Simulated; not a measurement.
# Pt4Sb4, a composed functional: a self-consistent calculation at fixed positions

Program: an electronic-structure code (development build), plane waves with its own PAW datasets. The cell is a slab in vacuum. It was generated, and needn't be a real material.

## Input

Lengths are in Å, energies in eV and positions fractional. Keys for the starting density, mixing and convergence are left out.

```yaml
crystal:
  lattice:
    - [4.187739, 0.0, 0.0]
    - [0.007062, -5.820727, 0.0]
    - [0.0, 0.0, 23.07567245]
  atoms:
    - { symbol: Pt, position: [0.208196, 0.968791, 0.42301952] }
    - { symbol: Pt, position: [0.708075, 0.994306, 0.58246979] }
    - { symbol: Pt, position: [0.235734, 0.498649, 0.42017696] }
    - { symbol: Pt, position: [0.714383, 0.48089, 0.57754405] }
    - { symbol: Sb, position: [0.710292, 0.251613, 0.47570209] }
    - { symbol: Sb, position: [0.203223, 0.227456, 0.6316467] }
    - { symbol: Sb, position: [0.748178, 0.750475, 0.3683533] }
    - { symbol: Sb, position: [0.223762, 0.754455, 0.52157475] }
kpoints:
  mp_grid: { grid: [4, 3, 1], shift: [0.0, 0.5, 0.0] }
magnetization:
  spin_polarized: false
scf:
  occupations: { method: gaussian, width: 0.2019 }
  lower_state_search: "off"
hamiltonian:
  pseudopotentials: { kind: paw }
  xc: { exchange: rpbe, correlation: lda }
efield:
  axis: 3
  dipole_correction: true
  amplitude: 0.246
basis:
  ecutwfc: 420
```

## Result

- Free energy: -76719.7486 eV per cell, -9589.9686 eV per atom (its zero depends on the PAW datasets)
- Energy extrapolated to zero smearing: -76719.6904 eV per cell
- Valence electrons: 132
- k-points at the start of the run: 7
- Spin: not polarised

Electrons near each atom are the smooth valence density's integral over a sphere (radii in Å: Pt 1.40, Sb 1.40). The spheres may overlap, only waves up to 11 Å⁻¹ are summed, and the values aren't ionic charges.

| Atom | Electrons |
|---|---|
| Pt 1 | 17.03 |
| Pt 2 | 16.95 |
| Pt 3 | 16.97 |
| Pt 4 | 16.92 |
| Sb 5 | 13.05 |
| Sb 6 | 13.01 |
| Sb 7 | 13.04 |
| Sb 8 | 13.09 |

Long-wave Fourier components of the smooth valence density, as its integral over the cell times exp(-iG·r), in electrons:

| h k l | d, Å | Re | Im |
|---|---|---|---|
| 0 0 1 | 23.076 | -112 | 0.01 |
| 0 0 2 | 11.538 | 62.8 | 0.14 |
| 0 0 3 | 7.692 | -8.26 | -0.56 |
| 0 1 0 | 5.821 | 1.83 | 1.74 |
| 0 0 4 | 5.769 | -29.1 | 1.23 |
| 0 1 1 | 5.644 | 15.4 | 0.67 |
| 0 1 -1 | 5.644 | -17.8 | -3.70 |
| 0 1 2 | 5.197 | -20.9 | -1.98 |
| 0 1 -2 | 5.197 | 20.1 | 3.86 |
| 0 1 3 | 4.641 | 10.0 | 1.42 |
| 0 1 -3 | 4.641 | -6.60 | -1.97 |
| 0 0 5 | 4.615 | 40.9 | -1.91 |
| 1 0 0 | 4.188 | 0.33 | 0.01 |
| 1 0 1 | 4.120 | -6.17 | -2.06 |

This state isn't known to be the ground state.
